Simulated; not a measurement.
# RbIn4As3, PBE with spin-orbit coupling: a self-consistent calculation at fixed positions

Program: an electronic-structure code (development build), plane waves with its own PAW datasets. The cell is a known structure type with other elements put in, then strained and with its atoms displaced. It was generated, and needn't be a real material.

## Input

Lengths are in Å, energies in eV and positions fractional. Keys for the starting density, mixing and convergence are left out.

```yaml
crystal:
  lattice:
    - [4.607188, -0.032811, 0.03828]
    - [-0.032811, 4.484957, 0.001731]
    - [0.095025, 0.004297, 11.378429]
  atoms:
    - { symbol: Rb, position: [0.013852, 0.003455, 0.503531] }
    - { symbol: In, position: [0.997772, 0.486365, 0.157735] }
    - { symbol: In, position: [0.504952, 0.993442, 0.15458] }
    - { symbol: In, position: [0.994537, 0.486756, 0.844015] }
    - { symbol: In, position: [0.513461, 0.006578, 0.845501] }
    - { symbol: As, position: [0.463425, 0.482679, 0.294484] }
    - { symbol: As, position: [0.508104, 0.466694, 0.714314] }
    - { symbol: As, position: [0.013892, 0.011689, 0.002293] }
kpoints:
  mp_grid: { grid: [4, 4, 2], shift: [0.0, 0.5, 0.0] }
magnetization:
  noncollinear: true
  spin_orbit: true
scf:
  occupations: { method: cold, width: 0.0344 }
hamiltonian:
  pseudopotentials: { kind: paw_fr }
  xc: pbe
basis:
  ecutwfc: 420
```

## Result

- Free energy: -40235.5110 eV per cell, -5029.4389 eV per atom (its zero depends on the PAW datasets)
- Energy extrapolated to zero smearing: -40235.5108 eV per cell
- Valence electrons: 106
- k-points at the start of the run: 16
- Spin: spinor wavefunctions, with every site's spin moment under 0.01 μB

Electrons near each atom are the smooth valence density's integral over a sphere (radii in Å: Rb 1.40, In 1.40, As 1.40). The spheres may overlap, only waves up to 11 Å⁻¹ are summed, and the values aren't ionic charges.

| Atom | Electrons |
|---|---|
| Rb 1 | 7.43 |
| In 2 | 11.51 |
| In 3 | 11.49 |
| In 4 | 11.52 |
| In 5 | 11.53 |
| As 6 | 13.99 |
| As 7 | 14.05 |
| As 8 | 14.05 |

Long-wave Fourier components of the smooth valence density, as its integral over the cell times exp(-iG·r), in electrons:

| h k l | d, Å | Re | Im |
|---|---|---|---|
| 0 0 1 | 11.377 | 26.6 | 0.09 |
| 0 0 2 | 5.689 | -19.4 | 0.71 |
| 1 0 0 | 4.606 | -6.07 | -2.19 |
| 0 1 0 | 4.485 | -6.13 | -6.61 |
| 1 0 1 | 4.295 | 8.19 | 0.45 |
| 1 0 -1 | 4.245 | 15.8 | 1.50 |
| 0 1 1 | 4.173 | 14.3 | -0.66 |
| 0 1 -1 | 4.171 | 10.7 | -0.72 |
| 0 0 3 | 3.792 | -13.2 | -1.14 |
| 1 0 2 | 3.609 | 36.1 | -1.68 |
| 1 0 -2 | 3.551 | 33.8 | 1.09 |
| 0 1 2 | 3.523 | 35.9 | 1.00 |
| 0 1 -2 | 3.520 | 35.4 | 4.50 |
| 1 -1 0 | 3.237 | 3.64 | 0.00 |

This state isn't known to be the ground state.
